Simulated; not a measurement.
# Ag2Li4Pb2, r2SCAN: a self-consistent calculation at fixed positions

Program: an electronic-structure code (development build), plane waves with its own PAW datasets. The cell is strained, with displaced atoms. It was generated, and needn't be a real material.

## Input

Lengths are in Å, energies in eV and positions fractional. Keys for the starting density, mixing and convergence are left out.

```yaml
crystal:
  lattice:
    - [-3.445013, 6.652939, 3.319774]
    - [3.44588, 0.013856, 3.292929]
    - [3.475793, 3.349888, -0.016058]
  atoms:
    - { symbol: Ag, position: [0.37602, 0.130308, 0.724967] }
    - { symbol: Ag, position: [0.884917, 0.616828, 0.763055] }
    - { symbol: Li, position: [0.129932, 0.369512, 0.252679] }
    - { symbol: Li, position: [0.621131, 0.885983, 0.232458] }
    - { symbol: Pb, position: [0.991855, 0.993253, 3.9e-05] }
    - { symbol: Pb, position: [0.51138, 0.486843, 0.985712] }
    - { symbol: Li, position: [0.245009, 0.741573, 0.510316] }
    - { symbol: Li, position: [0.750335, 0.231389, 0.522743] }
kpoints:
  mp_grid: { grid: [3, 5, 5], shift: [0.0, 0.5, 0.0] }
magnetization:
  spin_polarized: false
scf:
  occupations: { method: fermi_dirac }
  lower_state_search: "off"
hamiltonian:
  pseudopotentials: { kind: paw }
  xc: r2scan
basis:
  ecutwfc: 500
```

## Result

- Free energy: -39872.4209 eV per cell, -4984.0526 eV per atom (its zero depends on the PAW datasets)
- Energy extrapolated to zero smearing: -39872.3847 eV per cell
- Valence electrons: 78
- k-points at the start of the run: 38
- Spin: not polarised

Electrons near each atom are the smooth valence density's integral over a sphere (radii in Å: Ag 1.40, Li 1.40, Pb 1.40). The spheres may overlap, only waves up to 11 Å⁻¹ are summed, and the values aren't ionic charges.

| Atom | Electrons |
|---|---|
| Ag 1 | 18.06 |
| Ag 2 | 18.11 |
| Li 3 | 2.59 |
| Li 4 | 2.65 |
| Pb 5 | 12.14 |
| Pb 6 | 12.13 |
| Li 7 | 2.56 |
| Li 8 | 2.56 |

Long-wave Fourier components of the smooth valence density, as the integral over the cell of the density times exp(-iG·r), in electrons:

| h k l | d, Å | Re | Im |
|---|---|---|---|
| 1 0 0 | 7.770 | 0.67 | 0.71 |
| 0 1 1 | 4.141 | -1.53 | 0.34 |
| 1 0 1 | 4.045 | 2.59 | 3.75 |
| 0 1 0 | 3.996 | -0.56 | -1.44 |
| 0 0 1 | 3.910 | 13.8 | 26.5 |
| 1 1 1 | 3.885 | 14.8 | -23.3 |
| 2 0 0 | 3.885 | 16.5 | 24.7 |
| 1 -1 0 | 3.865 | 13.2 | -26.2 |
| 1 -1 -1 | 3.460 | -10.7 | 0.51 |
| 2 0 1 | 3.335 | -10.1 | 0.77 |
| 1 1 0 | 3.308 | -10.5 | 2.03 |
| 1 0 -1 | 3.118 | 1.88 | 3.34 |
| 2 -1 0 | 3.095 | -1.71 | 0.26 |
| 2 1 1 | 3.053 | -2.52 | -1.67 |

This state isn't known to be the ground state.
